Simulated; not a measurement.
# BO3, B3LYP5: a self-consistent calculation at fixed positions

Program: an electronic-structure code (development build), plane waves with its own PAW datasets. The system is an isolated atom, molecule or cluster in a periodic box.

## Input

Lengths are in Å, energies in eV and positions fractional. Keys for the starting density, mixing and convergence are left out.

```yaml
crystal:
  lattice:
    - [11.844381, 0.0, 0.0]
    - [0.0, 11.844381, 0.0]
    - [0.0, 0.0, 11.844381]
  atoms:
    - { symbol: B, position: [0.5, 0.5, 0.5] }
    - { symbol: O, position: [0.606391539, 0.5, 0.5] }
    - { symbol: O, position: [0.44680423, 0.592137776, 0.5] }
    - { symbol: O, position: [0.44680423, 0.407862224, 0.5] }
kpoints:
  mp_grid: { grid: [1, 1, 1], shift: [0, 0, 0] }
magnetization:
  spin_polarized: true
scf:
  occupations: { method: fermi_dirac, width: 0.0535 }
hamiltonian:
  pseudopotentials: { kind: paw }
  xc: b3lyp5
basis:
  ecutwfc: 420
```

## Result

- Free energy: -1855.4947 eV per cell, -463.8737 eV per atom (its zero depends on the PAW datasets)
- Energy extrapolated to zero smearing: -1855.4947 eV per cell
- Valence electrons: 21
- k-points at the start of the run: 1
- Spin: collinear
- Total spin moment of the cell: about -1.0 μB

Electrons near each atom are the smooth valence density's integral over a sphere (radii in Å: B 1.15, O 0.95). The spheres may overlap, only waves up to 11 Å⁻¹ are summed, and the values aren't ionic charges. The spin moments are the program's own, from other spheres that don't overlap.

| Atom | Electrons | Spin moment, μB |
|---|---|---|
| B 1 | 6.92 | 0.01 |
| O 2 | 5.64 | -0.49 |
| O 3 | 5.64 | -0.49 |
| O 4 | 5.65 | 0.42 |

Long-wave Fourier components of the smooth valence density, as its integral over the cell times exp(-iG·r), in electrons:

| h k l | d, Å | Re | Im |
|---|---|---|---|
| 0 0 1 | 11.844 | -20.4 | 0.00 |
| 0 1 0 | 11.844 | -18.5 | -0.01 |
| 1 0 0 | 11.844 | -18.5 | -0.23 |
| 0 1 1 | 8.375 | 18.0 | 0.00 |
| 0 1 -1 | 8.375 | 18.0 | 0.01 |
| 1 0 1 | 8.375 | 18.0 | 0.23 |
| 1 0 -1 | 8.375 | 18.0 | 0.22 |
| 1 1 0 | 8.375 | 16.1 | -0.42 |
| 1 -1 0 | 8.375 | 16.1 | -0.44 |
| 1 1 1 | 6.838 | -15.7 | 0.41 |
| 1 1 -1 | 6.838 | -15.7 | 0.42 |
| 1 -1 1 | 6.838 | -15.7 | 0.43 |
| 1 -1 -1 | 6.838 | -15.7 | 0.42 |
| 0 0 2 | 5.922 | 18.9 | 0.00 |

This state isn't known to be the ground state.
